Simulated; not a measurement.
# HgPr, PBE: a self-consistent calculation at fixed positions

Program: an electronic-structure code (development build), plane waves with its own PAW datasets. The cell is a known structure type with other elements put in, at an estimated volume. It was generated, and needn't be a real material.

## Input

Lengths are in Å, energies in eV and positions fractional. Keys for the starting density, mixing and convergence are left out.

```yaml
crystal:
  lattice:
    - [0.0, 3.163608, 3.163608]
    - [3.163608, 0.0, 3.163608]
    - [3.163608, 3.163608, 0.0]
  atoms:
    - { symbol: Hg, position: [0.5, 0.5, 0.5] }
    - { symbol: Pr, position: [0.0, 0.0, 0.0] }
kpoints:
  mp_grid: { grid: [5, 5, 5], shift: [0.0, 0.0, 0.0] }
magnetization:
  spin_polarized: false
scf:
  occupations: { method: fermi_dirac }
  lower_state_search: "off"
hamiltonian:
  pseudopotentials: { kind: paw }
  xc: pbe
basis:
  ecutwfc: 420
```

## Result

- Free energy: -20747.7443 eV per cell, -10373.8721 eV per atom (its zero depends on the PAW datasets)
- Energy extrapolated to zero smearing: -20747.4517 eV per cell
- Valence electrons: 33
- k-points at the start of the run: 10
- Spin: not polarised

Electrons near each atom are the smooth valence density's integral over a sphere (radii in Å: Hg 1.40, Pr 1.40). The spheres may overlap, only waves up to 11 Å⁻¹ are summed, and the values aren't ionic charges.

| Atom | Electrons |
|---|---|
| Hg 1 | 18.69 |
| Pr 2 | 10.36 |

Long-wave Fourier components of the smooth valence density, as its integral over the cell times exp(-iG·r), in electrons:

| h k l | d, Å | Re | Im |
|---|---|---|---|
| 0 0 1 | 3.653 | -7.32 | 0.00 |
| 0 1 0 | 3.653 | -7.32 | 0.00 |
| 1 0 0 | 3.653 | -7.32 | 0.00 |
| 1 1 1 | 3.653 | -7.32 | 0.00 |
| 0 1 1 | 3.164 | 18.9 | 0.00 |
| 1 0 1 | 3.164 | 18.9 | 0.00 |
| 1 1 0 | 3.164 | 18.9 | 0.00 |
| 0 1 -1 | 2.237 | 12.4 | 0.00 |
| 1 0 -1 | 2.237 | 12.4 | 0.00 |
| 1 1 2 | 2.237 | 12.4 | 0.00 |
| 1 2 1 | 2.237 | 12.4 | 0.00 |
| 1 -1 0 | 2.237 | 12.4 | 0.00 |
| 2 1 1 | 2.237 | 12.4 | 0.00 |
| 1 1 -1 | 1.908 | -4.96 | 0.00 |

This state isn't known to be the ground state.
